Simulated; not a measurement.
# ThAg2, a composed functional: a self-consistent calculation at fixed positions

Program: an electronic-structure code (development build), plane waves with its own PAW datasets. The cell matches entry 1509724 of the Crystallography Open Database, at 0.973 times its volume per atom.

## Input

Lengths are in Å, energies in eV and positions fractional. Keys for the starting density, mixing and convergence are left out.

```yaml
crystal:
  lattice:
    - [2.396599, 4.151026, 0.0]
    - [-2.396599, 4.151026, 0.0]
    - [0.0, 0.0, 3.323627]
  atoms:
    - { symbol: Th, position: [0.0, 0.0, 0.0] }
    - { symbol: Ag, position: [0.3333, 0.3334, 0.5] }
    - { symbol: Ag, position: [0.6666, 0.6667, 0.5] }
kpoints:
  mp_grid: { grid: [4, 4, 5], shift: [0.0, 0.0, 0.5] }
magnetization:
  spin_polarized: false
scf:
  occupations: { method: fermi_dirac }
  lower_state_search: "off"
hamiltonian:
  pseudopotentials: { kind: paw }
  xc: { exchange: r2scan, correlation: pbe }
basis:
  ecutwfc: 500
```

## Result

- Free energy: -28449.8273 eV per cell, -9483.2758 eV per atom (its zero depends on the PAW datasets)
- Energy extrapolated to zero smearing: -28449.7760 eV per cell
- Valence electrons: 50
- k-points at the start of the run: 21
- Spin: not polarised

Electrons near each atom are the smooth valence density's integral over a sphere (radii in Å: Th 1.40, Ag 1.40). The spheres may overlap, only waves up to 11 Å⁻¹ are summed, and the values aren't ionic charges.

| Atom | Electrons |
|---|---|
| Th 1 | 8.55 |
| Ag 2 | 18.24 |
| Ag 3 | 18.24 |

Long-wave Fourier components of the smooth valence density, as its integral over the cell times exp(-iG·r), in electrons:

| h k l | d, Å | Re | Im |
|---|---|---|---|
| 0 1 0 | 4.151 | -8.84 | 0.00 |
| 1 0 0 | 4.151 | -8.84 | 0.00 |
| 1 1 0 | 4.151 | -8.83 | 0.00 |
| 0 0 1 | 3.324 | -22.7 | 0.00 |
| 0 1 1 | 2.595 | 13.8 | 0.00 |
| 0 1 -1 | 2.595 | 13.8 | 0.00 |
| 1 0 1 | 2.595 | 13.8 | 0.00 |
| 1 0 -1 | 2.595 | 13.8 | 0.00 |
| 1 1 1 | 2.595 | 13.8 | 0.00 |
| 1 1 -1 | 2.595 | 13.8 | 0.00 |
| 1 -1 0 | 2.397 | 22.8 | 0.01 |
| 1 2 0 | 2.397 | 22.8 | -0.01 |
| 2 1 0 | 2.397 | 22.8 | 0.01 |
| 0 2 0 | 2.075 | -7.51 | 0.01 |

This state isn't known to be the ground state.
